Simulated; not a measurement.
# InTl3, PBE: a self-consistent calculation at fixed positions

Program: an electronic-structure code (development build), plane waves with its own PAW datasets. The cell is a known structure type with other elements put in, at an estimated volume. It was generated, and needn't be a real material.

## Input

Lengths are in Å, energies in eV and positions fractional. Keys for the starting density, mixing and convergence are left out.

```yaml
crystal:
  lattice:
    - [4.64001, 0.0, 0.0]
    - [0.0, 4.64001, 0.0]
    - [0.0, 0.0, 4.64001]
  atoms:
    - { symbol: In, position: [0.0, 0.0, 0.0] }
    - { symbol: Tl, position: [0.0, 0.5, 0.5] }
    - { symbol: Tl, position: [0.5, 0.0, 0.5] }
    - { symbol: Tl, position: [0.5, 0.5, 0.0] }
kpoints:
  mp_grid: { grid: [4, 4, 4], shift: [0.5, 0.5, 0.5] }
magnetization:
  spin_polarized: false
scf:
  occupations: { method: fermi_dirac }
  lower_state_search: "off"
hamiltonian:
  pseudopotentials: { kind: paw }
  xc: pbe
basis:
  ecutwfc: 420
```

## Result

- Free energy: -39929.6492 eV per cell, -9982.4123 eV per atom (its zero depends on the PAW datasets)
- Energy extrapolated to zero smearing: -39929.6200 eV per cell
- Valence electrons: 52
- k-points at the start of the run: 4
- Spin: not polarised

Electrons near each atom are the smooth valence density's integral over a sphere (radii in Å: In 1.40, Tl 1.40). The spheres may overlap, only waves up to 11 Å⁻¹ are summed, and the values aren't ionic charges.

| Atom | Electrons |
|---|---|
| In 1 | 11.41 |
| Tl 2 | 11.33 |
| Tl 3 | 11.33 |
| Tl 4 | 11.33 |

Long-wave Fourier components of the smooth valence density, as its integral over the cell times exp(-iG·r), in electrons:

| h k l | d, Å | Re | Im |
|---|---|---|---|
| 0 0 1 | 4.640 | 0.34 | 0.00 |
| 0 1 0 | 4.640 | 0.34 | 0.00 |
| 1 0 0 | 4.640 | 0.34 | 0.00 |
| 0 1 1 | 3.281 | 0.54 | 0.00 |
| 0 1 -1 | 3.281 | 0.54 | 0.00 |
| 1 0 1 | 3.281 | 0.54 | 0.00 |
| 1 0 -1 | 3.281 | 0.54 | 0.00 |
| 1 1 0 | 3.281 | 0.54 | 0.00 |
| 1 -1 0 | 3.281 | 0.54 | 0.00 |
| 1 1 1 | 2.679 | 24.9 | 0.00 |
| 1 1 -1 | 2.679 | 24.9 | 0.00 |
| 1 -1 1 | 2.679 | 24.9 | 0.00 |
| 1 -1 -1 | 2.679 | 24.9 | 0.00 |
| 0 0 2 | 2.320 | 20.5 | 0.00 |

This state isn't known to be the ground state.
